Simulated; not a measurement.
# ZrGa2, r2SCAN: a self-consistent calculation at fixed positions

Program: an electronic-structure code (development build), plane waves with its own PAW datasets. The cell is a known structure type with other elements put in, at an estimated volume. It was generated, and needn't be a real material.

## Input

Lengths are in Å, energies in eV and positions fractional. Keys for the starting density, mixing and convergence are left out.

```yaml
crystal:
  lattice:
    - [1.889935, 3.273463, 0.0]
    - [-1.889935, 3.273463, 0.0]
    - [0.0, 0.0, 4.203837]
  atoms:
    - { symbol: Zr, position: [0.0, 0.0, 0.0] }
    - { symbol: Ga, position: [0.3333, 0.3334, 0.5] }
    - { symbol: Ga, position: [0.6666, 0.6667, 0.5] }
kpoints:
  mp_grid: { grid: [6, 6, 4], shift: [0.0, 0.0, 0.5] }
magnetization:
  spin_polarized: false
scf:
  occupations: { method: fermi_dirac }
  lower_state_search: "off"
hamiltonian:
  pseudopotentials: { kind: paw }
  xc: r2scan
basis:
  ecutwfc: 500
```

## Result

- Free energy: -11776.4174 eV per cell, -3925.4725 eV per atom (its zero depends on the PAW datasets)
- Energy extrapolated to zero smearing: -11776.4077 eV per cell
- Valence electrons: 38
- k-points at the start of the run: 26
- Spin: not polarised

Electrons near each atom are the smooth valence density's integral over a sphere (radii in Å: Zr 1.40, Ga 1.40). The spheres may overlap, only waves up to 11 Å⁻¹ are summed, and the values aren't ionic charges.

| Atom | Electrons |
|---|---|
| Zr 1 | 9.86 |
| Ga 2 | 12.90 |
| Ga 3 | 12.90 |

Long-wave Fourier components of the smooth valence density, as the integral over the cell of the density times exp(-iG·r), in electrons:

| h k l | d, Å | Re | Im |
|---|---|---|---|
| 0 0 1 | 4.204 | -13.2 | 0.00 |
| 0 1 0 | 3.273 | -3.17 | 0.00 |
| 1 0 0 | 3.273 | -3.17 | 0.00 |
| 1 1 0 | 3.273 | -3.17 | 0.00 |
| 0 1 1 | 2.583 | 13.1 | 0.00 |
| 0 1 -1 | 2.583 | 13.1 | 0.00 |
| 1 0 1 | 2.583 | 13.1 | 0.00 |
| 1 0 -1 | 2.583 | 13.1 | 0.00 |
| 1 1 1 | 2.583 | 13.1 | 0.00 |
| 1 1 -1 | 2.583 | 13.1 | 0.00 |
| 0 0 2 | 2.102 | 17.9 | 0.00 |
| 1 -1 0 | 1.890 | 15.9 | 0.01 |
| 1 2 0 | 1.890 | 15.9 | 0.00 |
| 2 1 0 | 1.890 | 15.9 | 0.00 |

This state isn't known to be the ground state.
